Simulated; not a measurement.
# Gd8Si8, PBE: a self-consistent calculation at fixed positions

Program: an electronic-structure code (development build), plane waves with its own PAW datasets. The cell is a slab in vacuum. It was generated, and needn't be a real material.

## Input

Lengths are in Å, energies in eV and positions fractional. Keys for the starting density, mixing and convergence are left out.

```yaml
crystal:
  lattice:
    - [3.726413, 0.0, 0.0]
    - [-0.134117, 5.794275, 0.0]
    - [0.0, 0.0, 31.553681]
  atoms:
    - { symbol: Gd, position: [0.25144, 0.396584, 0.132825], spin: 7.0 }
    - { symbol: Gd, position: [0.251564, 0.464362, 0.387606], spin: 7.0 }
    - { symbol: Gd, position: [0.757053, 0.920704, 0.172181], spin: 7.0 }
    - { symbol: Gd, position: [0.681651, 0.985302, 0.431374], spin: 7.0 }
    - { symbol: Gd, position: [0.233321, 0.117985, 0.018475], spin: 7.0 }
    - { symbol: Gd, position: [0.227623, 0.167336, 0.267368], spin: 7.0 }
    - { symbol: Gd, position: [0.682441, 0.632611, 0.057278], spin: 7.0 }
    - { symbol: Gd, position: [0.736232, 0.685842, 0.301021], spin: 7.0 }
    - { symbol: Si, position: [0.217993, 0.660962, 0.227304] }
    - { symbol: Si, position: [0.240632, 0.755376, 0.474217] }
    - { symbol: Si, position: [0.744793, 0.133924, 0.081616] }
    - { symbol: Si, position: [0.778499, 0.205397, 0.333042] }
    - { symbol: Si, position: [0.264312, 0.91554, 0.104516] }
    - { symbol: Si, position: [0.19873, 0.911062, 0.355312] }
    - { symbol: Si, position: [0.685026, 0.417936, 0.209185] }
    - { symbol: Si, position: [0.687063, 0.464807, 0.458087] }
kpoints:
  mp_grid: { grid: [5, 3, 1], shift: [0.5, 0.5, 0.0] }
magnetization:
  spin_polarized: true
scf:
  occupations: { method: fermi_dirac }
hamiltonian:
  pseudopotentials: { kind: paw }
  xc: pbe
basis:
  ecutwfc: 420
```

## Result

- Free energy: -79750.4746 eV per cell, -4984.4047 eV per atom (its zero depends on the PAW datasets)
- Energy extrapolated to zero smearing: -79750.2738 eV per cell
- Valence electrons: 176
- k-points at the start of the run: 8
- Spin: collinear
- Total spin moment of the cell: about 58.8 μB

Electrons near each atom are the smooth valence density's integral over a sphere (radii in Å: Gd 1.40, Si 1.40). The spheres may overlap, only waves up to 11 Å⁻¹ are summed, and the values aren't ionic charges. The spin moments are the program's own, from other spheres that don't overlap.

| Atom | Electrons | Spin moment, μB |
|---|---|---|
| Gd 1 | 15.85 | 7.06 |
| Gd 2 | 15.84 | 6.97 |
| Gd 3 | 15.82 | 7.01 |
| Gd 4 | 15.89 | 6.87 |
| Gd 5 | 15.84 | 7.03 |
| Gd 6 | 15.84 | 6.96 |
| Gd 7 | 15.83 | 7.09 |
| Gd 8 | 15.84 | 6.97 |
| Si 9 | 3.50 | -0.03 |
| Si 10 | 3.31 | -0.03 |
| Si 11 | 3.76 | -0.02 |
| Si 12 | 3.48 | -0.04 |
| Si 13 | 3.74 | -0.03 |
| Si 14 | 3.43 | -0.04 |
| Si 15 | 3.48 | -0.03 |
| Si 16 | 3.26 | 0.00 |

Long-wave Fourier components of the smooth valence density, as its integral over the cell times exp(-iG·r), in electrons:

| h k l | d, Å | Re | Im |
|---|---|---|---|
| 0 0 1 | 31.554 | 13.5 | -112 |
| 0 0 2 | 15.777 | 1.73 | -2.54 |
| 0 0 3 | 10.518 | 12.9 | -41.1 |
| 0 0 4 | 7.888 | -4.32 | -6.24 |
| 0 0 5 | 6.311 | 6.11 | -22.2 |
| 0 1 0 | 5.794 | 4.92 | -0.69 |
| 0 1 1 | 5.699 | 2.62 | -6.01 |
| 0 1 -1 | 5.699 | 0.88 | -6.93 |
| 0 1 2 | 5.439 | 2.09 | -1.92 |
| 0 1 -2 | 5.439 | 5.14 | -0.43 |
| 0 0 6 | 5.259 | -4.64 | 6.56 |
| 0 1 3 | 5.075 | -3.27 | 6.05 |
| 0 1 -3 | 5.075 | -8.32 | -11.6 |
| 0 1 4 | 4.670 | 26.2 | 13.6 |

This state isn't known to be the ground state.
